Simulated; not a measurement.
# Mg7F16, r2SCAN: a self-consistent calculation at fixed positions

Program: an electronic-structure code (development build), plane waves with its own PAW datasets. The cell is a crystal's, with a point defect. It was generated, and needn't be a real material.

## Input

Lengths are in Å, energies in eV and positions fractional. Keys for the starting density, mixing and convergence are left out.

```yaml
crystal:
  lattice:
    - [4.61629723, 4.61629723, 0.0]
    - [-4.61629723, 4.61629723, 0.0]
    - [0.0, 0.0, 6.09351234]
  atoms:
    - { symbol: Mg, position: [0.0, 0.0, 0.5] }
    - { symbol: Mg, position: [0.5, 0.5, 0.0] }
    - { symbol: Mg, position: [0.5, 0.5, 0.5] }
    - { symbol: Mg, position: [0.5, 0.0, 0.25] }
    - { symbol: Mg, position: [0.5, 0.0, 0.75] }
    - { symbol: Mg, position: [0.0, 0.5, 0.25] }
    - { symbol: Mg, position: [0.0, 0.5, 0.75] }
    - { symbol: F, position: [0.304, 0.0, 0.0], spin: 0.3333 }
    - { symbol: F, position: [0.304, 0.0, 0.5] }
    - { symbol: F, position: [0.804, 0.5, 0.0] }
    - { symbol: F, position: [0.804, 0.5, 0.5] }
    - { symbol: F, position: [0.696, 0.0, 0.0], spin: 0.3333 }
    - { symbol: F, position: [0.696, 0.0, 0.5] }
    - { symbol: F, position: [0.196, 0.5, 0.0] }
    - { symbol: F, position: [0.196, 0.5, 0.5] }
    - { symbol: F, position: [0.5, 0.696, 0.25] }
    - { symbol: F, position: [0.5, 0.696, 0.75] }
    - { symbol: F, position: [0.0, 0.196, 0.25], spin: 0.3333 }
    - { symbol: F, position: [0.0, 0.196, 0.75], spin: 0.3333 }
    - { symbol: F, position: [0.5, 0.304, 0.25] }
    - { symbol: F, position: [0.5, 0.304, 0.75] }
    - { symbol: F, position: [0.0, 0.804, 0.25], spin: 0.3333 }
    - { symbol: F, position: [0.0, 0.804, 0.75], spin: 0.3333 }
kpoints:
  mp_grid: { grid: [3, 3, 3], shift: [0.0, 0.0, 0.0] }
magnetization:
  spin_polarized: true
scf:
  occupations: { method: gaussian, width: 0.098 }
hamiltonian:
  pseudopotentials: { kind: paw }
  xc: r2scan
basis:
  ecutwfc: 500
```

## Result

- Free energy: -26472.1336 eV per cell, -1150.9623 eV per atom (its zero depends on the PAW datasets)
- Energy extrapolated to zero smearing: -26472.1099 eV per cell
- Valence electrons: 182
- k-points at the start of the run: 8
- Spin: collinear
- Total spin moment of the cell: about 2.0 μB

Electrons near each atom are the smooth valence density's integral over a sphere (radii in Å: Mg 1.40, F 0.96). The spheres may overlap, only waves up to 11 Å⁻¹ are summed, and the values aren't ionic charges. The spin moments are the program's own, from other spheres that don't overlap.

| Atom | Electrons | Spin moment, μB |
|---|---|---|
| Mg 1 | 9.85 | 0.00 |
| Mg 2 | 9.88 | 0.00 |
| Mg 3 | 9.88 | 0.00 |
| Mg 4 | 9.87 | 0.00 |
| Mg 5 | 9.87 | 0.00 |
| Mg 6 | 9.88 | 0.00 |
| Mg 7 | 9.88 | 0.00 |
| F 8 | 6.63 | 0.32 |
| F 9 | 6.80 | 0.03 |
| F 10 | 6.79 | 0.04 |
| F 11 | 6.80 | 0.03 |
| F 12 | 6.63 | 0.32 |
| F 13 | 6.80 | 0.03 |
| F 14 | 6.79 | 0.04 |
| F 15 | 6.80 | 0.03 |
| F 16 | 6.81 | 0.01 |
| F 17 | 6.81 | 0.01 |
| F 18 | 6.65 | 0.27 |
| F 19 | 6.65 | 0.27 |
| F 20 | 6.81 | 0.01 |
| F 21 | 6.81 | 0.01 |
| F 22 | 6.65 | 0.27 |
| F 23 | 6.65 | 0.27 |

Long-wave Fourier components of the smooth valence density, as its integral over the cell times exp(-iG·r), in electrons:

| h k l | d, Å | Re | Im |
|---|---|---|---|
| 0 1 0 | 6.528 | -8.95 | 0.00 |
| 1 0 0 | 6.528 | -8.88 | 0.00 |
| 0 0 1 | 6.093 | -8.74 | 0.00 |
| 1 1 0 | 4.616 | -8.15 | 0.00 |
| 1 -1 0 | 4.616 | -8.15 | 0.00 |
| 0 1 1 | 4.455 | -8.17 | 0.00 |
| 0 1 -1 | 4.455 | -8.17 | 0.00 |
| 1 0 1 | 4.455 | -8.01 | 0.00 |
| 1 0 -1 | 4.455 | -8.01 | 0.00 |
| 1 1 1 | 3.680 | -7.55 | 0.00 |
| 1 1 -1 | 3.680 | -7.55 | 0.00 |
| 1 -1 1 | 3.680 | -7.55 | 0.00 |
| 1 -1 -1 | 3.680 | -7.55 | 0.00 |
| 0 2 0 | 3.264 | 61.3 | 0.00 |

This state isn't known to be the ground state.
